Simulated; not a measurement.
# F6CrCs2, a composed functional: a self-consistent calculation at fixed positions

Program: an electronic-structure code (development build), plane waves with its own PAW datasets. The cell matches entry 1541456 of the Crystallography Open Database, at 0.972 times its volume per atom.

## Input

Lengths are in Å, energies in eV and positions fractional. Keys for the starting density, mixing and convergence are left out.

```yaml
crystal:
  lattice:
    - [0.0, 4.46807286, 4.46807286]
    - [4.46807286, 0.0, 4.46807286]
    - [4.46807286, 4.46807286, 0.0]
  atoms:
    - { symbol: F, position: [0.808, 0.192, 0.192] }
    - { symbol: F, position: [0.192, 0.808, 0.192] }
    - { symbol: F, position: [0.192, 0.808, 0.808] }
    - { symbol: F, position: [0.808, 0.192, 0.808] }
    - { symbol: F, position: [0.192, 0.192, 0.808] }
    - { symbol: F, position: [0.808, 0.808, 0.192] }
    - { symbol: Cr, position: [0.0, 0.0, 0.0] }
    - { symbol: Cs, position: [0.25, 0.25, 0.25] }
    - { symbol: Cs, position: [0.75, 0.75, 0.75] }
kpoints:
  mp_grid: { grid: [4, 4, 4], shift: [0.0, 0.0, 0.0] }
magnetization:
  spin_polarized: false
scf:
  occupations: { method: fermi_dirac }
  lower_state_search: "off"
hamiltonian:
  pseudopotentials: { kind: paw }
  xc:
    exchange: { pbe: { weight: 1.0, kappa: 0.889, mu: 0.1614 } }
    correlation: pbe
basis:
  ecutwfc: 420
```

## Result

- Free energy: -19412.9433 eV per cell, -2156.9937 eV per atom (its zero depends on the PAW datasets)
- Energy extrapolated to zero smearing: -19412.7554 eV per cell
- Valence electrons: 74
- k-points at the start of the run: 8
- Spin: not polarised

Electrons near each atom are the smooth valence density's integral over a sphere (radii in Å: F 0.96, Cr 1.40, Cs 1.40). The spheres may overlap, only waves up to 11 Å⁻¹ are summed, and the values aren't ionic charges.

| Atom | Electrons |
|---|---|
| F 1 | 6.78 |
| F 2 | 6.78 |
| F 3 | 6.78 |
| F 4 | 6.78 |
| F 5 | 6.78 |
| F 6 | 6.78 |
| Cr 7 | 17.52 |
| Cs 8 | 6.70 |
| Cs 9 | 6.70 |

Long-wave Fourier components of the smooth valence density, as its integral over the cell times exp(-iG·r), in electrons:

| h k l | d, Å | Re | Im |
|---|---|---|---|
| 0 0 1 | 5.159 | 25.6 | 0.00 |
| 0 1 0 | 5.159 | 25.6 | 0.00 |
| 1 0 0 | 5.159 | 25.6 | 0.00 |
| 1 1 1 | 5.159 | 25.6 | 0.00 |
| 0 1 1 | 4.468 | 16.5 | 0.00 |
| 1 0 1 | 4.468 | 16.5 | 0.00 |
| 1 1 0 | 4.468 | 16.5 | 0.00 |
| 0 1 -1 | 3.159 | 10.5 | 0.00 |
| 1 0 -1 | 3.159 | 10.5 | 0.00 |
| 1 1 2 | 3.159 | 10.5 | 0.00 |
| 1 -1 0 | 3.159 | 10.5 | 0.00 |
| 1 2 1 | 3.159 | 10.5 | 0.00 |
| 2 1 1 | 3.159 | 10.5 | 0.00 |
| 0 1 2 | 2.694 | 6.71 | 0.00 |

This state isn't known to be the ground state.
